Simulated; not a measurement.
# Cu4Np4Se8, PBE: a self-consistent calculation at fixed positions

Program: an electronic-structure code (development build), plane waves with its own PAW datasets. The cell matches entry 2221217 of the Crystallography Open Database, at 1.045 times its volume per atom.

## Input

Lengths are in Å, energies in eV and positions fractional. Keys for the starting density, mixing and convergence are left out.

```yaml
crystal:
  lattice:
    - [6.77832, 0.0, 0.0]
    - [0.0, 7.548334, 0.0]
    - [-0.898364, 0.0, 7.155452]
  atoms:
    - { symbol: Cu, position: [0.07, 0.66155, 0.04945] }
    - { symbol: Cu, position: [0.93, 0.16155, 0.45055] }
    - { symbol: Cu, position: [0.93, 0.33845, 0.95055] }
    - { symbol: Cu, position: [0.07, 0.83845, 0.54945] }
    - { symbol: Np, position: [0.30684, 0.04823, 0.19759] }
    - { symbol: Np, position: [0.69316, 0.54823, 0.30241] }
    - { symbol: Np, position: [0.69316, 0.95177, 0.80241] }
    - { symbol: Np, position: [0.30684, 0.45177, 0.69759] }
    - { symbol: Se, position: [0.09977, 0.39107, 0.28075] }
    - { symbol: Se, position: [0.90023, 0.89107, 0.21925] }
    - { symbol: Se, position: [0.90023, 0.60893, 0.71925] }
    - { symbol: Se, position: [0.09977, 0.10893, 0.78075] }
    - { symbol: Se, position: [0.58173, 0.27585, 0.00026] }
    - { symbol: Se, position: [0.41827, 0.77585, 0.49974] }
    - { symbol: Se, position: [0.41827, 0.72415, 0.99974] }
    - { symbol: Se, position: [0.58173, 0.22415, 0.50026] }
kpoints:
  mp_grid: { grid: [3, 3, 3], shift: [0.5, 0.5, 0.5] }
magnetization:
  spin_polarized: false
scf:
  occupations: { method: fermi_dirac }
  lower_state_search: "off"
hamiltonian:
  pseudopotentials: { kind: paw }
  xc: pbe
basis:
  ecutwfc: 420
```

## Result

- Free energy: -128518.9385 eV per cell, -8032.4337 eV per atom (its zero depends on the PAW datasets)
- Energy extrapolated to zero smearing: -128517.7517 eV per cell
- Valence electrons: 264
- k-points at the start of the run: 10
- Spin: not polarised

Electrons near each atom are the smooth valence density's integral over a sphere (radii in Å: Cu 1.40, Np 1.40, Se 1.40). The spheres may overlap, only waves up to 11 Å⁻¹ are summed, and the values aren't ionic charges.

| Atom | Electrons |
|---|---|
| Cu 1 | 18.49 |
| Cu 2 | 18.49 |
| Cu 3 | 18.49 |
| Cu 4 | 18.49 |
| Np 5 | 11.98 |
| Np 6 | 11.98 |
| Np 7 | 11.98 |
| Np 8 | 11.98 |
| Se 9 | 15.11 |
| Se 10 | 15.11 |
| Se 11 | 15.11 |
| Se 12 | 15.11 |
| Se 13 | 15.14 |
| Se 14 | 15.14 |
| Se 15 | 15.14 |
| Se 16 | 15.14 |

Long-wave Fourier components of the smooth valence density, as the integral over the cell of the density times exp(-iG·r), in electrons:

| h k l | d, Å | Re | Im |
|---|---|---|---|
| 1 0 0 | 6.726 | 43.8 | 0.00 |
| 0 1 1 | 5.193 | -21.8 | 0.00 |
| 0 1 -1 | 5.193 | -21.8 | 0.00 |
| 1 1 0 | 5.021 | 19.1 | 0.00 |
| 1 -1 0 | 5.021 | -19.1 | 0.00 |
| 1 1 -1 | 4.303 | -15.8 | 0.00 |
| 1 -1 -1 | 4.303 | -15.8 | 0.00 |
| 1 1 1 | 3.942 | -23.2 | 0.00 |
| 1 -1 1 | 3.942 | -23.2 | 0.00 |
| 0 2 0 | 3.774 | -37.2 | 0.00 |
| 0 0 2 | 3.578 | 28.8 | 0.00 |
| 2 0 0 | 3.363 | 54.8 | 0.00 |
| 0 2 1 | 3.338 | 11.9 | 0.00 |
| 0 2 -1 | 3.338 | -11.9 | 0.00 |

This state isn't known to be the ground state.
